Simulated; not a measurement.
# Zr2Br2, PBE0 with spin-orbit coupling: a self-consistent calculation at fixed positions

Program: an electronic-structure code (development build), plane waves with its own PAW datasets. The cell is strained, with displaced atoms. It was generated, and needn't be a real material.

## Input

Lengths are in Å, energies in eV and positions fractional. Keys for the starting density, mixing and convergence are left out.

```yaml
crystal:
  lattice:
    - [3.488691, -0.01972, 0.005074]
    - [-1.761424, 3.060753, -0.025919]
    - [-1.736484, 0.954709, 9.371557]
  atoms:
    - { symbol: Zr, position: [0.227454, 0.87219, 0.638718] }
    - { symbol: Zr, position: [0.827138, 0.226577, 0.368531] }
    - { symbol: Br, position: [0.415269, 0.62132, 0.178696] }
    - { symbol: Br, position: [0.674696, 0.402226, 0.831203] }
kpoints:
  mp_grid: { grid: [4, 4, 1], shift: [0, 0, 0] }
magnetization:
  noncollinear: true
  spin_orbit: true
scf:
  occupations: { method: fermi_dirac }
hamiltonian:
  pseudopotentials: { kind: paw_fr }
  xc: pbe0
basis:
  ecutwfc: 420
```

## Result

The hybrid ran on the mesh above. Its free energy and density were then corrected to a 6×6×2 mesh, by adding the change that a PBE run showed between the two meshes.

- Free energy: -13942.0756 eV per cell, -3485.5189 eV per atom (its zero depends on the PAW datasets)
- Valence electrons: 38
- k-points at the start of the run: 10
- Spin: spinor wavefunctions, with every site's spin moment under 0.01 μB

Electrons near each atom are the smooth valence density's integral over a sphere (radii in Å: Zr 1.40, Br 1.40). The spheres may overlap, only waves up to 11 Å⁻¹ are summed, and the values aren't ionic charges.

| Atom | Electrons |
|---|---|
| Zr 1 | 9.92 |
| Zr 2 | 9.90 |
| Br 3 | 6.25 |
| Br 4 | 6.26 |

Long-wave Fourier components of the smooth valence density, as its integral over the cell times exp(-iG·r), in electrons:

| h k l | d, Å | Re | Im |
|---|---|---|---|
| 0 0 1 | 9.381 | -8.72 | 0.14 |
| 0 0 2 | 4.691 | -7.49 | 0.44 |
| 0 0 3 | 3.127 | 3.98 | -0.11 |
| 0 1 0 | 3.038 | 0.53 | -1.30 |
| 1 -1 -1 | 3.022 | -5.36 | 0.82 |
| 1 0 0 | 2.995 | -0.16 | 0.47 |
| 1 -1 0 | 2.981 | -7.86 | -1.26 |
| 0 1 1 | 2.972 | -9.30 | 3.51 |
| 1 0 -1 | 2.950 | -8.56 | 1.09 |
| 0 1 -1 | 2.814 | -0.77 | -0.94 |
| 1 -1 -2 | 2.783 | 3.92 | 2.13 |
| 1 0 1 | 2.765 | 0.77 | 0.41 |
| 1 -1 1 | 2.688 | 14.1 | 0.17 |
| 0 1 2 | 2.665 | 11.9 | -3.43 |

This state isn't known to be the ground state.
